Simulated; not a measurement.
# Cr4Sn8, a composed functional: a self-consistent calculation at fixed positions

Program: an electronic-structure code (development build), plane waves with its own PAW datasets. The cell is strained, with displaced atoms. It was generated, and needn't be a real material.

## Input

Lengths are in Å, energies in eV and positions fractional. Keys for the starting density, mixing and convergence are left out.

```yaml
crystal:
  lattice:
    - [-0.04581, 5.522791, 0.006482]
    - [-0.038406, -2.750359, 9.212396]
    - [4.717353, 2.721582, -0.028055]
  atoms:
    - { symbol: Cr, position: [0.135295, 0.249174, 0.970946] }
    - { symbol: Cr, position: [0.885298, 0.768193, 0.969366] }
    - { symbol: Cr, position: [0.15254, 0.289697, 0.500122] }
    - { symbol: Cr, position: [0.401569, 0.758929, 0.470804] }
    - { symbol: Sn, position: [0.403391, 0.820764, 0.004269] }
    - { symbol: Sn, position: [0.554443, 0.151398, 0.029852] }
    - { symbol: Sn, position: [0.878984, 0.667081, 0.480318] }
    - { symbol: Sn, position: [0.684595, 0.341798, 0.507837] }
    - { symbol: Sn, position: [0.872967, 0.026003, 0.273635] }
    - { symbol: Sn, position: [0.20959, 0.995339, 0.63255] }
    - { symbol: Sn, position: [0.392922, 0.497798, 0.185727] }
    - { symbol: Sn, position: [0.062903, 0.502835, 0.839076] }
kpoints:
  mp_grid: { grid: [4, 2, 4], shift: [0.0, 0.5, 0.0] }
magnetization:
  spin_polarized: false
scf:
  occupations: { method: gaussian, width: 0.0113 }
  lower_state_search: "off"
hamiltonian:
  pseudopotentials: { kind: paw }
  xc: { exchange: r2scan, correlation: pbe }
basis:
  ecutwfc: 500
```

## Result

- Free energy: -61829.3921 eV per cell, -5152.4493 eV per atom (its zero depends on the PAW datasets)
- Energy extrapolated to zero smearing: -61829.3917 eV per cell
- Valence electrons: 168
- k-points at the start of the run: 16
- Spin: not polarised

Electrons near each atom are the smooth valence density's integral over a sphere (radii in Å: Cr 1.40, Sn 1.40). The spheres may overlap, only waves up to 11 Å⁻¹ are summed, and the values aren't ionic charges.

| Atom | Electrons |
|---|---|
| Cr 1 | 13.41 |
| Cr 2 | 13.36 |
| Cr 3 | 13.50 |
| Cr 4 | 13.38 |
| Sn 5 | 12.31 |
| Sn 6 | 12.23 |
| Sn 7 | 12.30 |
| Sn 8 | 12.27 |
| Sn 9 | 12.32 |
| Sn 10 | 12.31 |
| Sn 11 | 12.37 |
| Sn 12 | 12.32 |

Long-wave Fourier components of the smooth valence density, as its integral over the cell times exp(-iG·r), in electrons:

| h k l | d, Å | Re | Im |
|---|---|---|---|
| 0 1 0 | 9.215 | -1.56 | 0.15 |
| 0 0 1 | 4.739 | 0.79 | -4.38 |
| 1 0 0 | 4.661 | 9.93 | -16.2 |
| 1 -1 0 | 4.641 | 3.27 | 6.39 |
| 0 2 0 | 4.607 | -22.4 | 5.27 |
| 1 -1 1 | 4.593 | 16.7 | -3.59 |
| 1 0 1 | 4.583 | 8.05 | 12.8 |
| 0 1 -1 | 4.237 | 6.67 | 3.06 |
| 0 1 1 | 4.192 | 6.70 | -1.75 |
| 1 1 0 | 3.801 | -10.3 | -3.83 |
| 1 -2 0 | 3.770 | -6.60 | 4.03 |
| 1 -2 1 | 3.760 | 2.30 | -4.13 |
| 1 1 1 | 3.743 | -0.88 | 1.00 |
| 0 2 -1 | 3.326 | 5.37 | -2.49 |

This state isn't known to be the ground state.
